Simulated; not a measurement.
# PbCl, r2SCAN: a self-consistent calculation at fixed positions

Program: an electronic-structure code (development build), plane waves with its own PAW datasets. The system is an isolated atom, molecule or cluster in a periodic box.

## Input

Lengths are in Å, energies in eV and positions fractional. Keys for the starting density, mixing and convergence are left out.

```yaml
crystal:
  lattice:
    - [14.009592, 0.0, 0.0]
    - [0.0, 12.901117, 0.0]
    - [0.0, 0.0, 12.239498]
  atoms:
    - { symbol: Pb, position: [0.409418418, 0.574289744, 0.466551069], spin: 0.5 }
    - { symbol: Cl, position: [0.590581582, 0.425710256, 0.533448931], spin: 0.5 }
kpoints:
  mp_grid: { grid: [1, 1, 1], shift: [0.0, 0.0, 0.0] }
magnetization:
  spin_polarized: true
scf:
  occupations: { method: fermi_dirac }
hamiltonian:
  pseudopotentials: { kind: paw }
  xc: r2scan
basis:
  ecutwfc: 500
```

## Result

- Free energy: -13002.8277 eV per cell, -6501.4139 eV per atom (its zero depends on the PAW datasets)
- Energy extrapolated to zero smearing: -13002.7971 eV per cell
- Valence electrons: 21
- k-points at the start of the run: 1
- Spin: collinear
- Total spin moment of the cell: about 1.0 μB

Electrons near each atom are the smooth valence density's integral over a sphere (radii in Å: Pb 1.40, Cl 1.28). The spheres may overlap, only waves up to 11 Å⁻¹ are summed, and the values aren't ionic charges. The spin moments are the program's own, from other spheres that don't overlap.

| Atom | Electrons | Spin moment, μB |
|---|---|---|
| Pb 1 | 11.74 | 0.45 |
| Cl 2 | 6.06 | -0.06 |

Long-wave Fourier components of the smooth valence density, as its integral over the cell times exp(-iG·r), in electrons:

| h k l | d, Å | Re | Im |
|---|---|---|---|
| 1 0 0 | 14.010 | -17.1 | -3.15 |
| 0 1 0 | 12.901 | -18.0 | 2.62 |
| 0 0 1 | 12.239 | -19.6 | -1.19 |
| 1 1 0 | 9.490 | 19.5 | 0.59 |
| 1 -1 0 | 9.490 | 9.99 | 4.85 |
| 1 0 1 | 9.217 | 13.8 | 3.93 |
| 1 0 -1 | 9.217 | 18.1 | 1.97 |
| 0 1 1 | 8.879 | 18.6 | -1.41 |
| 0 1 -1 | 8.879 | 15.1 | -3.52 |
| 1 1 1 | 7.500 | -17.8 | -1.69 |
| 1 1 -1 | 7.500 | -18.6 | 0.60 |
| 1 -1 1 | 7.500 | -6.01 | -5.15 |
| 1 -1 -1 | 7.500 | -12.6 | -3.96 |
| 2 0 0 | 7.005 | 7.77 | 4.96 |

This state isn't known to be the ground state.
